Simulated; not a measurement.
# Li4Ru4Ga4Ni, PBE: a self-consistent calculation at fixed positions

Program: an electronic-structure code (development build), plane waves with its own PAW datasets. The cell is a crystal's, with a point defect. It was generated, and needn't be a real material.

## Input

Lengths are in Å, energies in eV and positions fractional. Keys for the starting density, mixing and convergence are left out.

```yaml
crystal:
  lattice:
    - [-0.121161, 4.962597, 3.361221]
    - [-0.185631, -5.003, 3.421693]
    - [5.746263, 0.057056, -3.653955]
  atoms:
    - { symbol: Li, position: [0.522041, 0.51438, 0.983964] }
    - { symbol: Li, position: [0.00078, 0.505968, 0.504195] }
    - { symbol: Li, position: [0.976593, 0.495821, 0.002369] }
    - { symbol: Li, position: [0.957286, 0.962833, 0.469804] }
    - { symbol: Ru, position: [0.512193, 0.239031, 0.518007], spin: 2.0 }
    - { symbol: Ru, position: [0.209358, 0.970629, 0.983148], spin: 2.0 }
    - { symbol: Ru, position: [0.498104, 0.746674, 0.477466], spin: 2.0 }
    - { symbol: Ru, position: [0.719978, 0.973246, 0.00663], spin: 2.0 }
    - { symbol: Ga, position: [0.242127, 0.328971, 0.277254] }
    - { symbol: Ga, position: [0.548206, 0.95286, 0.272235] }
    - { symbol: Ga, position: [0.796624, 0.740605, 0.742066] }
    - { symbol: Ga, position: [0.433239, 0.027953, 0.758359] }
    - { symbol: Ni, position: [0.64059, 0.282538, 0.158805], spin: 2.0 }
kpoints:
  mp_grid: { grid: [4, 4, 3], shift: [0.5, 0.0, 0.5] }
magnetization:
  spin_polarized: true
scf:
  occupations: { method: fermi_dirac, width: 0.0571 }
hamiltonian:
  pseudopotentials: { kind: paw }
  xc: pbe
basis:
  ecutwfc: 420
```

## Result

- Free energy: -45296.7318 eV per cell, -3484.3640 eV per atom (its zero depends on the PAW datasets)
- Energy extrapolated to zero smearing: -45296.6920 eV per cell
- Valence electrons: 146
- k-points at the start of the run: 24
- Spin: collinear, with every site's spin moment under 0.01 μB

Electrons near each atom are the smooth valence density's integral over a sphere (radii in Å: Li 1.40, Ru 1.40, Ga 1.40, Ni 1.38). The spheres may overlap, only waves up to 11 Å⁻¹ are summed, and the values aren't ionic charges.

| Atom | Electrons |
|---|---|
| Li 1 | 2.97 |
| Li 2 | 3.03 |
| Li 3 | 2.68 |
| Li 4 | 2.80 |
| Ru 5 | 15.57 |
| Ru 6 | 15.89 |
| Ru 7 | 16.00 |
| Ru 8 | 15.85 |
| Ga 9 | 13.23 |
| Ga 10 | 13.42 |
| Ga 11 | 13.70 |
| Ga 12 | 13.04 |
| Ni 13 | 18.56 |

Long-wave Fourier components of the smooth valence density, as its integral over the cell times exp(-iG·r), in electrons:

| h k l | d, Å | Re | Im |
|---|---|---|---|
| 0 0 1 | 5.575 | 5.51 | -13.3 |
| 0 1 -1 | 5.198 | 45.1 | -12.0 |
| 1 0 -1 | 5.123 | 19.4 | -4.98 |
| 1 -1 0 | 4.982 | -9.70 | -10.8 |
| 0 1 0 | 4.861 | 34.0 | -7.56 |
| 1 0 0 | 4.848 | -47.9 | 13.0 |
| 1 -1 1 | 3.738 | 10.8 | -0.10 |
| 1 -1 -1 | 3.692 | -18.9 | -16.8 |
| 1 1 -1 | 3.380 | 1.56 | 12.0 |
| 0 1 -2 | 3.227 | 19.6 | 0.93 |
| 1 0 -2 | 3.194 | -14.4 | -6.27 |
| 1 1 -2 | 3.016 | 17.6 | 8.45 |
| 1 0 1 | 2.997 | 11.1 | 15.8 |
| 0 1 1 | 2.988 | -8.02 | 2.75 |

This state isn't known to be the ground state.
